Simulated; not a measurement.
# W2Fe2O8, r2SCAN +U: a self-consistent calculation at fixed positions

Program: an electronic-structure code (development build), plane waves with its own PAW datasets. The cell matches entry 9000223 of the Crystallography Open Database, at 1.032 times its volume per atom.

## Input

Lengths are in Å, energies in eV and positions fractional. Keys for the starting density, mixing and convergence are left out.

```yaml
crystal:
  lattice:
    - [4.80397149, 0.0, 0.0]
    - [0.0, 5.78134166, 0.0]
    - [-0.00701443, 0.0, 5.02127716]
  atoms:
    - { symbol: W, position: [0.0, 0.1808, 0.25], spin: 1.0 }
    - { symbol: W, position: [0.0, 0.8192, 0.75], spin: -1.0 }
    - { symbol: Fe, position: [0.5, 0.3215, 0.75], spin: 4.0 }
    - { symbol: Fe, position: [0.5, 0.6785, 0.25], spin: -4.0 }
    - { symbol: O, position: [0.2167, 0.1017, 0.5833] }
    - { symbol: O, position: [0.7833, 0.1017, 0.9167] }
    - { symbol: O, position: [0.7833, 0.8983, 0.4167] }
    - { symbol: O, position: [0.2167, 0.8983, 0.0833] }
    - { symbol: O, position: [0.2583, 0.39, 0.09] }
    - { symbol: O, position: [0.7417, 0.39, 0.41] }
    - { symbol: O, position: [0.7417, 0.61, 0.91] }
    - { symbol: O, position: [0.2583, 0.61, 0.59] }
  symmetry: { detect: false, time_reversal: true }
kpoints:
  mp_grid: { grid: [4, 3, 4], shift: [0.5, 0.5, 0.5] }
magnetization:
  spin_polarized: true
scf:
  occupations: { method: fermi_dirac, width: 0.0173 }
  lower_state_search: "off"
hamiltonian:
  pseudopotentials: { kind: paw }
  xc: r2scan
  hubbard:
    projectors: all-electron-ortho-atomic
    sites: [{ species: Fe, l: d, u: 5.29, j: 0.48 }]
basis:
  ecutwfc: 500
```

## Result

- Free energy: -34315.5290 eV per cell, -2859.6274 eV per atom (its zero depends on the PAW datasets)
- Energy extrapolated to zero smearing: -34315.5290 eV per cell
- Valence electrons: 108
- k-points at the start of the run: 24
- Spin: collinear
- Total spin moment of the cell: about 0.0 μB

Electrons near each atom are the smooth valence density's integral over a sphere (radii in Å: W 1.40, Fe 1.40, O 0.95). The spheres may overlap, only waves up to 11 Å⁻¹ are summed, and the values aren't ionic charges. The spin moments are the program's own, from other spheres that don't overlap.

| Atom | Electrons | Spin moment, μB |
|---|---|---|
| W 1 | 12.75 | 0.01 |
| W 2 | 12.75 | -0.01 |
| Fe 3 | 15.37 | 3.45 |
| Fe 4 | 15.37 | -3.45 |
| O 5 | 5.77 | 0.01 |
| O 6 | 5.76 | 0.00 |
| O 7 | 5.76 | 0.00 |
| O 8 | 5.77 | -0.01 |
| O 9 | 5.72 | 0.01 |
| O 10 | 5.72 | 0.00 |
| O 11 | 5.72 | 0.00 |
| O 12 | 5.72 | -0.01 |

Long-wave Fourier components of the smooth valence density, as the integral over the cell of the density times exp(-iG·r), in electrons:

| h k l | d, Å | Re | Im |
|---|---|---|---|
| 0 1 0 | 5.781 | -2.21 | 0.00 |
| 1 0 0 | 4.804 | -3.35 | 0.01 |
| 0 1 1 | 3.791 | 5.84 | 0.00 |
| 0 1 -1 | 3.791 | -5.84 | 0.00 |
| 1 1 0 | 3.695 | 22.1 | 0.07 |
| 1 -1 0 | 3.695 | 22.1 | 0.07 |
| 1 1 -1 | 2.978 | 30.9 | -0.04 |
| 1 -1 -1 | 2.978 | -30.9 | 0.04 |
| 1 1 1 | 2.974 | -32.0 | 0.03 |
| 1 -1 1 | 2.974 | 32.0 | -0.03 |
| 0 2 0 | 2.891 | -14.3 | 0.00 |
| 0 0 2 | 2.511 | -17.0 | -0.01 |
| 0 2 1 | 2.505 | -8.79 | 0.01 |
| 0 2 -1 | 2.505 | 8.79 | 0.01 |

This state isn't known to be the ground state.
